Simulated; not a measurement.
# Fe2Co2Pr, PBE: a self-consistent calculation at fixed positions

Program: an electronic-structure code (development build), plane waves with its own PAW datasets. The cell is a known structure type with other elements put in, at an estimated volume. It was generated, and needn't be a real material.

## Input

Lengths are in Å, energies in eV and positions fractional. Keys for the starting density, mixing and convergence are left out.

```yaml
crystal:
  lattice:
    - [0.0, 3.881372, 0.0]
    - [3.881372, 0.0, 0.0]
    - [1.940686, 1.940686, -4.995991]
  atoms:
    - { symbol: Fe, position: [0.75, 0.25, 0.5] }
    - { symbol: Fe, position: [0.25, 0.75, 0.5] }
    - { symbol: Co, position: [0.372, 0.372, 0.256] }
    - { symbol: Co, position: [0.628, 0.628, 0.744] }
    - { symbol: Pr, position: [0.0, 0.0, 0.0] }
kpoints:
  mp_grid: { grid: [5, 5, 4], shift: [0.0, 0.0, 0.0] }
magnetization:
  spin_polarized: false
scf:
  occupations: { method: fermi_dirac, width: 0.0109 }
  lower_state_search: "off"
hamiltonian:
  pseudopotentials: { kind: paw }
  xc: pbe
basis:
  ecutwfc: 420
```

## Result

- Free energy: -26146.1745 eV per cell, -5229.2349 eV per atom (its zero depends on the PAW datasets)
- Energy extrapolated to zero smearing: -26146.1708 eV per cell
- Valence electrons: 79
- k-points at the start of the run: 33
- Spin: not polarised

Electrons near each atom are the smooth valence density's integral over a sphere (radii in Å: Fe 1.40, Co 1.39, Pr 1.40). The spheres may overlap, only waves up to 11 Å⁻¹ are summed, and the values aren't ionic charges.

| Atom | Electrons |
|---|---|
| Fe 1 | 15.96 |
| Fe 2 | 15.96 |
| Co 3 | 17.00 |
| Co 4 | 17.00 |
| Pr 5 | 10.47 |

Long-wave Fourier components of the smooth valence density, as its integral over the cell times exp(-iG·r), in electrons:

| h k l | d, Å | Re | Im |
|---|---|---|---|
| 0 0 1 | 4.996 | -19.9 | 0.00 |
| 0 1 0 | 3.618 | -12.0 | 0.00 |
| 0 1 1 | 3.618 | -12.0 | 0.00 |
| 1 0 0 | 3.618 | -12.0 | 0.00 |
| 1 0 1 | 3.618 | -12.0 | 0.00 |
| 1 1 1 | 2.744 | 7.13 | 0.00 |
| 1 -1 0 | 2.744 | 7.13 | 0.00 |
| 0 1 2 | 2.528 | 21.2 | 0.00 |
| 0 1 -1 | 2.528 | 21.2 | 0.00 |
| 1 0 2 | 2.528 | 21.2 | 0.00 |
| 1 0 -1 | 2.528 | 21.2 | 0.00 |
| 0 0 2 | 2.498 | 1.77 | 0.00 |
| 1 1 0 | 2.405 | 22.6 | 0.00 |
| 1 1 2 | 2.405 | 22.6 | 0.00 |

This state isn't known to be the ground state.
